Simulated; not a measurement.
# Cd2P2S5, LDA +U: a self-consistent calculation at fixed positions

Program: an electronic-structure code (development build), plane waves with its own PAW datasets. The cell is a crystal's, with a point defect. It was generated, and needn't be a real material.

## Input

Lengths are in Å, energies in eV and positions fractional. Keys for the starting density, mixing and convergence are left out.

```yaml
crystal:
  lattice:
    - [3.112504, 5.57223, 0.026231]
    - [-2.950524, 5.478711, 0.045634]
    - [-3.02477, 1.83837, 6.613334]
  atoms:
    - { symbol: Cd, position: [0.318363, 0.347162, 0.983012] }
    - { symbol: Cd, position: [0.675179, 0.648492, 0.010896] }
    - { symbol: P, position: [0.069533, 0.842975, 0.18499] }
    - { symbol: P, position: [0.943174, 0.100538, 0.845564] }
    - { symbol: S, position: [0.845543, 0.092167, 0.248396] }
    - { symbol: S, position: [0.086139, 0.522571, 0.264699] }
    - { symbol: S, position: [0.220176, 0.88035, 0.744245] }
    - { symbol: S, position: [0.944319, 0.517943, 0.729201] }
    - { symbol: S, position: [0.606856, 0.199468, 0.72597] }
kpoints:
  mp_grid: { grid: [4, 4, 3], shift: [0.0, 0.5, 0.0] }
magnetization:
  spin_polarized: false
scf:
  occupations: { method: fermi_dirac, width: 0.0891 }
  lower_state_search: "off"
hamiltonian:
  pseudopotentials: { kind: paw }
  xc: lda
  hubbard:
    projectors: all-electron-ortho-atomic
    sites: [{ species: Cd, l: d, u_eff: 4.6 }]
basis:
  ecutwfc: 420
```

## Result

- Free energy: -22033.8121 eV per cell, -2448.2013 eV per atom (its zero depends on the PAW datasets)
- Energy extrapolated to zero smearing: -22033.8102 eV per cell
- Valence electrons: 80
- k-points at the start of the run: 24
- Spin: not polarised

Electrons near each atom are the smooth valence density's integral over a sphere (radii in Å: Cd 1.40, P 1.39, S 1.32). The spheres may overlap, only waves up to 11 Å⁻¹ are summed, and the values aren't ionic charges.

| Atom | Electrons |
|---|---|
| Cd 1 | 18.67 |
| Cd 2 | 18.58 |
| P 3 | 6.33 |
| P 4 | 5.37 |
| S 5 | 5.86 |
| S 6 | 5.71 |
| S 7 | 5.48 |
| S 8 | 5.16 |
| S 9 | 5.38 |

Eigenvalues of the Hubbard occupation matrices (for one spin):

- Cd 1 4d: 1.00 1.00 1.00 1.00 1.00
- Cd 2 4d: 1.00 1.00 1.00 1.00 1.00

Long-wave Fourier components of the smooth valence density, as its integral over the cell times exp(-iG·r), in electrons:

| h k l | d, Å | Re | Im |
|---|---|---|---|
| 0 0 1 | 6.591 | 37.8 | 5.27 |
| 1 1 0 | 5.301 | -8.54 | 5.53 |
| 1 0 0 | 5.194 | -0.51 | 0.76 |
| 0 1 1 | 5.087 | -11.3 | 1.20 |
| 1 1 1 | 4.849 | -8.78 | -1.32 |
| 1 0 -1 | 4.726 | -13.8 | 4.67 |
| 0 1 0 | 4.612 | -15.4 | -1.72 |
| 1 1 -1 | 3.659 | -14.2 | -0.47 |
| 1 0 1 | 3.642 | -9.15 | -4.48 |
| 0 1 2 | 3.620 | -12.4 | 0.63 |
| 0 0 2 | 3.296 | 11.2 | 0.10 |
| 1 1 2 | 3.236 | -18.9 | -4.85 |
| 2 1 0 | 3.190 | 25.3 | 1.64 |
| 1 0 -2 | 3.186 | -22.9 | -0.72 |

This state isn't known to be the ground state.
